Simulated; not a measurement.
# Bi2Ba4Sb4, r2SCAN: a self-consistent calculation at fixed positions

Program: an electronic-structure code (development build), plane waves with its own PAW datasets. The cell is strained, with displaced atoms. It was generated, and needn't be a real material.

## Input

Lengths are in Å, energies in eV and positions fractional. Keys for the starting density, mixing and convergence are left out.

```yaml
crystal:
  lattice:
    - [-2.439223, 4.023706, 5.131857]
    - [6.819888, 3.706234, 5.13691]
    - [2.185125, 3.463878, -4.820391]
  atoms:
    - { symbol: Bi, position: [0.023616, 0.034278, 0.98698] }
    - { symbol: Bi, position: [0.492902, 0.50194, 0.00801] }
    - { symbol: Ba, position: [0.610476, 0.070606, 0.298852] }
    - { symbol: Ba, position: [0.104421, 0.610294, 0.277017] }
    - { symbol: Ba, position: [0.8875, 0.390793, 0.694686] }
    - { symbol: Ba, position: [0.380584, 0.92406, 0.729272] }
    - { symbol: Sb, position: [0.401648, 0.283892, 0.698792] }
    - { symbol: Sb, position: [0.009479, 0.74941, 0.742561] }
    - { symbol: Sb, position: [0.953978, 0.255481, 0.252169] }
    - { symbol: Sb, position: [0.526468, 0.768593, 0.27195] }
kpoints:
  mp_grid: { grid: [3, 2, 3], shift: [0.5, 0.5, 0.5] }
magnetization:
  spin_polarized: false
scf:
  occupations: { method: fermi_dirac, width: 0.099 }
  lower_state_search: "off"
hamiltonian:
  pseudopotentials: { kind: paw }
  xc: r2scan
basis:
  ecutwfc: 500
```

## Result

- Free energy: -74683.9252 eV per cell, -7468.3925 eV per atom (its zero depends on the PAW datasets)
- Energy extrapolated to zero smearing: -74683.8595 eV per cell
- Valence electrons: 130
- k-points at the start of the run: 9
- Spin: not polarised

Electrons near each atom are the smooth valence density's integral over a sphere (radii in Å: Bi 1.40, Ba 1.40, Sb 1.40). The spheres may overlap, only waves up to 11 Å⁻¹ are summed, and the values aren't ionic charges.

| Atom | Electrons |
|---|---|
| Bi 1 | 12.95 |
| Bi 2 | 12.91 |
| Ba 3 | 7.40 |
| Ba 4 | 7.39 |
| Ba 5 | 7.41 |
| Ba 6 | 7.41 |
| Sb 7 | 13.20 |
| Sb 8 | 13.20 |
| Sb 9 | 13.27 |
| Sb 10 | 13.23 |

Long-wave Fourier components of the smooth valence density, as its integral over the cell times exp(-iG·r), in electrons:

| h k l | d, Å | Re | Im |
|---|---|---|---|
| 0 1 0 | 8.397 | -0.06 | -2.21 |
| 1 1 0 | 6.211 | 11.1 | -4.50 |
| 1 0 0 | 5.852 | 2.23 | -4.88 |
| 0 0 1 | 5.741 | 11.3 | -0.09 |
| 1 0 -1 | 5.368 | -10.3 | -6.08 |
| 0 1 1 | 5.317 | 2.02 | -1.10 |
| 1 1 -1 | 4.965 | 48.1 | -3.43 |
| 1 2 0 | 4.428 | -7.18 | -10.5 |
| 0 1 -1 | 4.316 | -0.90 | 2.03 |
| 0 2 0 | 4.198 | -14.9 | 3.50 |
| 1 -1 -1 | 4.181 | -19.4 | -8.25 |
| 1 -1 0 | 4.054 | 4.52 | 3.91 |
| 0 2 1 | 3.813 | 4.93 | -5.22 |
| 1 1 1 | 3.728 | -0.29 | -7.41 |

This state isn't known to be the ground state.
